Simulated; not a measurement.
# Hf3S8, PBE: a self-consistent calculation at fixed positions

Program: an electronic-structure code (development build), plane waves with its own PAW datasets. The cell is a crystal's, with a point defect. It was generated, and needn't be a real material.

## Input

Lengths are in Å, energies in eV and positions fractional. Keys for the starting density, mixing and convergence are left out.

```yaml
crystal:
  lattice:
    - [6.778089, -0.232999, -0.067559]
    - [-0.232999, 6.999548, 0.154113]
    - [-0.067559, 0.154113, 6.941336]
  atoms:
    - { symbol: Hf, position: [0.99668, 0.00049, 0.990344] }
    - { symbol: Hf, position: [0.497487, 0.996398, 0.489856] }
    - { symbol: Hf, position: [0.015517, 0.517432, 0.507947] }
    - { symbol: S, position: [0.622917, 0.63126, 0.635694] }
    - { symbol: S, position: [0.865762, 0.364319, 0.13726] }
    - { symbol: S, position: [0.125987, 0.878878, 0.370689] }
    - { symbol: S, position: [0.382684, 0.112541, 0.864624] }
    - { symbol: S, position: [0.383582, 0.371269, 0.390112] }
    - { symbol: S, position: [0.127384, 0.631645, 0.869468] }
    - { symbol: S, position: [0.881092, 0.122238, 0.624845] }
    - { symbol: S, position: [0.634664, 0.876713, 0.135588] }
kpoints:
  mp_grid: { grid: [3, 3, 3], shift: [0.5, 0.5, 0.0] }
magnetization:
  spin_polarized: false
scf:
  occupations: { method: fermi_dirac }
  lower_state_search: "off"
hamiltonian:
  pseudopotentials: { kind: paw }
  xc: pbe
basis:
  ecutwfc: 420
```

## Result

- Free energy: -54383.8748 eV per cell, -4943.9886 eV per atom (its zero depends on the PAW datasets)
- Energy extrapolated to zero smearing: -54383.7179 eV per cell
- Valence electrons: 126
- k-points at the start of the run: 14
- Spin: not polarised

Electrons near each atom are the smooth valence density's integral over a sphere (radii in Å: Hf 1.40, S 1.32). The spheres may overlap, only waves up to 11 Å⁻¹ are summed, and the values aren't ionic charges.

| Atom | Electrons |
|---|---|
| Hf 1 | 23.42 |
| Hf 2 | 23.43 |
| Hf 3 | 23.40 |
| S 4 | 4.97 |
| S 5 | 4.95 |
| S 6 | 5.22 |
| S 7 | 5.01 |
| S 8 | 5.00 |
| S 9 | 5.01 |
| S 10 | 5.17 |
| S 11 | 5.05 |

Long-wave Fourier components of the smooth valence density, as its integral over the cell times exp(-iG·r), in electrons:

| h k l | d, Å | Re | Im |
|---|---|---|---|
| 0 1 0 | 6.982 | 24.7 | 3.21 |
| 0 0 1 | 6.935 | -24.3 | 1.48 |
| 1 0 0 | 6.766 | 22.9 | -1.61 |
| 0 1 1 | 5.030 | 21.1 | -3.68 |
| 1 -1 0 | 5.030 | -21.7 | 0.26 |
| 1 0 -1 | 4.886 | 20.5 | 0.11 |
| 0 1 -1 | 4.818 | 21.9 | -1.00 |
| 1 0 1 | 4.801 | 22.4 | 6.61 |
| 1 1 0 | 4.704 | -19.8 | 3.91 |
| 1 -1 -1 | 4.160 | 49.5 | -1.05 |
| 1 -1 1 | 3.989 | 49.2 | 2.18 |
| 1 1 1 | 3.924 | 49.1 | -1.92 |
| 1 1 -1 | 3.863 | 49.6 | -4.08 |
| 0 2 0 | 3.491 | 55.5 | -3.30 |

This state isn't known to be the ground state.
